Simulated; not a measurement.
# ThBa2Cu2S5, PBE: a self-consistent calculation at fixed positions

Program: an electronic-structure code (development build), plane waves with its own PAW datasets. The cell is strained, with displaced atoms. It was generated, and needn't be a real material.

## Input

Lengths are in Å, energies in eV and positions fractional. Keys for the starting density, mixing and convergence are left out.

```yaml
crystal:
  lattice:
    - [-0.099466, 4.153433, 0.061333]
    - [6.957934, -2.240583, 0.008019]
    - [-2.844329, 2.016459, -8.114711]
  atoms:
    - { symbol: Th, position: [0.041775, 0.98719, 0.99478] }
    - { symbol: Ba, position: [0.197784, 0.653559, 0.283954] }
    - { symbol: Ba, position: [0.849191, 0.327096, 0.691699] }
    - { symbol: Cu, position: [0.553032, 0.827497, 0.695292] }
    - { symbol: Cu, position: [0.433052, 0.179711, 0.277369] }
    - { symbol: S, position: [0.126338, 0.988703, 0.699808] }
    - { symbol: S, position: [0.841958, 0.015436, 0.307402] }
    - { symbol: S, position: [0.385777, 0.703552, 0.942769] }
    - { symbol: S, position: [0.592599, 0.303251, 0.053894] }
    - { symbol: S, position: [0.499771, 0.485659, 0.494688] }
kpoints:
  mp_grid: { grid: [5, 3, 3], shift: [0.0, 0.5, 0.5] }
magnetization:
  spin_polarized: false
scf:
  occupations: { method: fermi_dirac }
  lower_state_search: "off"
hamiltonian:
  pseudopotentials: { kind: paw }
  xc: pbe
basis:
  ecutwfc: 420
```

## Result

- Free energy: -42908.2102 eV per cell, -4290.8210 eV per atom (its zero depends on the PAW datasets)
- Energy extrapolated to zero smearing: -42908.2098 eV per cell
- Valence electrons: 100
- k-points at the start of the run: 23
- Spin: not polarised

Electrons near each atom are the smooth valence density's integral over a sphere (radii in Å: Th 1.40, Ba 1.40, Cu 1.40, S 1.32). The spheres may overlap, only waves up to 11 Å⁻¹ are summed, and the values aren't ionic charges.

| Atom | Electrons |
|---|---|
| Th 1 | 8.72 |
| Ba 2 | 7.37 |
| Ba 3 | 7.37 |
| Cu 4 | 18.59 |
| Cu 5 | 18.71 |
| S 6 | 5.54 |
| S 7 | 5.46 |
| S 8 | 5.43 |
| S 9 | 5.44 |
| S 10 | 5.42 |

Long-wave Fourier components of the smooth valence density, as the integral over the cell of the density times exp(-iG·r), in electrons:

| h k l | d, Å | Re | Im |
|---|---|---|---|
| 0 0 1 | 8.127 | -2.88 | -0.84 |
| 0 1 0 | 6.514 | 19.0 | -0.66 |
| 0 1 -1 | 6.176 | 28.2 | -2.03 |
| 0 1 1 | 4.420 | -18.8 | 0.96 |
| 0 1 -2 | 4.112 | -18.3 | 3.99 |
| 0 0 2 | 4.063 | -26.5 | -5.12 |
| 1 -1 1 | 3.967 | -24.8 | -6.86 |
| 1 0 0 | 3.899 | -24.7 | -3.52 |
| 1 -1 0 | 3.836 | -1.58 | -0.19 |
| 1 0 1 | 3.680 | -4.18 | -1.03 |
| 0 2 -1 | 3.442 | 30.8 | -2.85 |
| 1 0 -1 | 3.371 | 19.6 | -4.75 |
| 1 -1 2 | 3.345 | 19.5 | 1.29 |
| 0 2 0 | 3.257 | -13.0 | 1.74 |

This state isn't known to be the ground state.
